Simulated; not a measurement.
# Cd3Ir3Rh3, r2SCAN: a self-consistent calculation at fixed positions

Program: an electronic-structure code (development build), plane waves with its own PAW datasets. The cell is a known structure type with other elements put in, at an estimated volume. It was generated, and needn't be a real material.

## Input

Lengths are in Å, energies in eV and positions fractional. Keys for the starting density, mixing and convergence are left out.

```yaml
crystal:
  lattice:
    - [3.472344, 6.014275, 0.0]
    - [-3.472344, 6.014275, 0.0]
    - [0.0, 0.0, 3.673742]
  atoms:
    - { symbol: Cd, position: [0.75076, 0.24924, 0.5] }
    - { symbol: Cd, position: [0.24924, 0.0, 0.5] }
    - { symbol: Cd, position: [0.0, 0.75076, 0.5] }
    - { symbol: Ir, position: [0.0, 0.0, 0.0] }
    - { symbol: Rh, position: [0.40929, 0.59071, 0.0] }
    - { symbol: Rh, position: [0.59071, 0.0, 0.0] }
    - { symbol: Rh, position: [0.0, 0.40929, 0.0] }
    - { symbol: Ir, position: [0.6667, 0.6666, 0.5] }
    - { symbol: Ir, position: [0.3333, 0.3334, 0.5] }
kpoints:
  mp_grid: { grid: [3, 3, 5], shift: [0.0, 0.0, 0.5] }
magnetization:
  spin_polarized: false
scf:
  occupations: { method: cold, width: 0.0218 }
  lower_state_search: "off"
hamiltonian:
  pseudopotentials: { kind: paw }
  xc: r2scan
basis:
  ecutwfc: 500
```

## Result

- Free energy: -79890.7272 eV per cell, -8876.7475 eV per atom (its zero depends on the PAW datasets)
- Energy extrapolated to zero smearing: -79890.7269 eV per cell
- Valence electrons: 162
- k-points at the start of the run: 12
- Spin: not polarised

Electrons near each atom are the smooth valence density's integral over a sphere (radii in Å: Cd 1.40, Ir 1.40, Rh 1.40). The spheres may overlap, only waves up to 11 Å⁻¹ are summed, and the values aren't ionic charges.

| Atom | Electrons |
|---|---|
| Cd 1 | 19.14 |
| Cd 2 | 19.14 |
| Cd 3 | 19.14 |
| Ir 4 | 16.34 |
| Rh 5 | 16.04 |
| Rh 6 | 16.04 |
| Rh 7 | 16.04 |
| Ir 8 | 15.91 |
| Ir 9 | 15.91 |

Long-wave Fourier components of the smooth valence density, as its integral over the cell times exp(-iG·r), in electrons:

| h k l | d, Å | Re | Im |
|---|---|---|---|
| 0 1 0 | 6.014 | 7.78 | 0.00 |
| 1 1 0 | 6.014 | 7.79 | 0.00 |
| 1 0 0 | 6.014 | 7.79 | 0.00 |
| 0 0 1 | 3.674 | -20.1 | 0.00 |
| 1 2 0 | 3.472 | 4.36 | -5.52 |
| 1 -1 0 | 3.472 | 4.36 | -5.52 |
| 2 1 0 | 3.472 | 4.36 | 5.52 |
| 0 1 1 | 3.135 | -0.71 | 0.00 |
| 0 1 -1 | 3.135 | -0.71 | 0.00 |
| 1 0 1 | 3.135 | -0.72 | 0.00 |
| 1 0 -1 | 3.135 | -0.72 | 0.00 |
| 1 1 1 | 3.135 | -0.72 | 0.00 |
| 1 1 -1 | 3.135 | -0.72 | 0.00 |
| 0 2 0 | 3.007 | 6.32 | 0.00 |

This state isn't known to be the ground state.
